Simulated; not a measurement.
# LaRbO2, r2SCAN: a self-consistent calculation at fixed positions

Program: an electronic-structure code (development build), plane waves with its own PAW datasets. The cell is strained, with displaced atoms. It was generated, and needn't be a real material.

## Input

Lengths are in Å, energies in eV and positions fractional. Keys for the starting density, mixing and convergence are left out.

```yaml
crystal:
  lattice:
    - [3.729031, 0.015718, -0.063822]
    - [-1.850903, 3.224078, 0.101732]
    - [-0.120822, -2.01346, 6.590247]
  atoms:
    - { symbol: La, position: [0.471507, 0.996107, 0.485369] }
    - { symbol: Rb, position: [0.963881, 0.967444, 0.999491] }
    - { symbol: O, position: [0.191487, 0.393437, 0.640136] }
    - { symbol: O, position: [0.801641, 0.557599, 0.336254] }
kpoints:
  mp_grid: { grid: [6, 6, 3], shift: [0.0, 0.5, 0.0] }
magnetization:
  spin_polarized: false
scf:
  occupations: { method: fermi_dirac, width: 0.0424 }
  lower_state_search: "off"
hamiltonian:
  pseudopotentials: { kind: paw }
  xc: r2scan
basis:
  ecutwfc: 500
```

## Result

- Free energy: -10685.3882 eV per cell, -2671.3470 eV per atom (its zero depends on the PAW datasets)
- Energy extrapolated to zero smearing: -10685.3882 eV per cell
- Valence electrons: 32
- k-points at the start of the run: 54
- Spin: not polarised

Electrons near each atom are the smooth valence density's integral over a sphere (radii in Å: La 1.40, Rb 1.40, O 0.95). The spheres may overlap, only waves up to 11 Å⁻¹ are summed, and the values aren't ionic charges.

| Atom | Electrons |
|---|---|
| La 1 | 8.43 |
| Rb 2 | 7.47 |
| O 3 | 5.69 |
| O 4 | 5.71 |

Long-wave Fourier components of the smooth valence density, as the integral over the cell of the density times exp(-iG·r), in electrons:

| h k l | d, Å | Re | Im |
|---|---|---|---|
| 0 0 1 | 6.629 | -8.08 | -1.26 |
| 0 0 2 | 3.315 | 6.01 | 0.41 |
| 1 -1 0 | 3.200 | 1.70 | -0.81 |
| 1 0 0 | 3.195 | 3.25 | 0.29 |
| 0 1 -1 | 3.166 | 0.90 | 1.26 |
| 0 1 0 | 3.111 | 0.42 | -0.27 |
| 1 0 -1 | 3.090 | -0.61 | 1.81 |
| 1 -1 1 | 3.015 | -0.18 | 1.60 |
| 1 -1 -1 | 2.765 | 13.4 | -1.00 |
| 1 0 1 | 2.705 | 11.8 | 2.21 |
| 0 1 -2 | 2.657 | 13.1 | 0.20 |
| 0 1 1 | 2.562 | 7.32 | 1.98 |
| 1 0 -2 | 2.523 | 6.29 | -0.06 |
| 1 -1 2 | 2.440 | 7.16 | -0.69 |

This state isn't known to be the ground state.
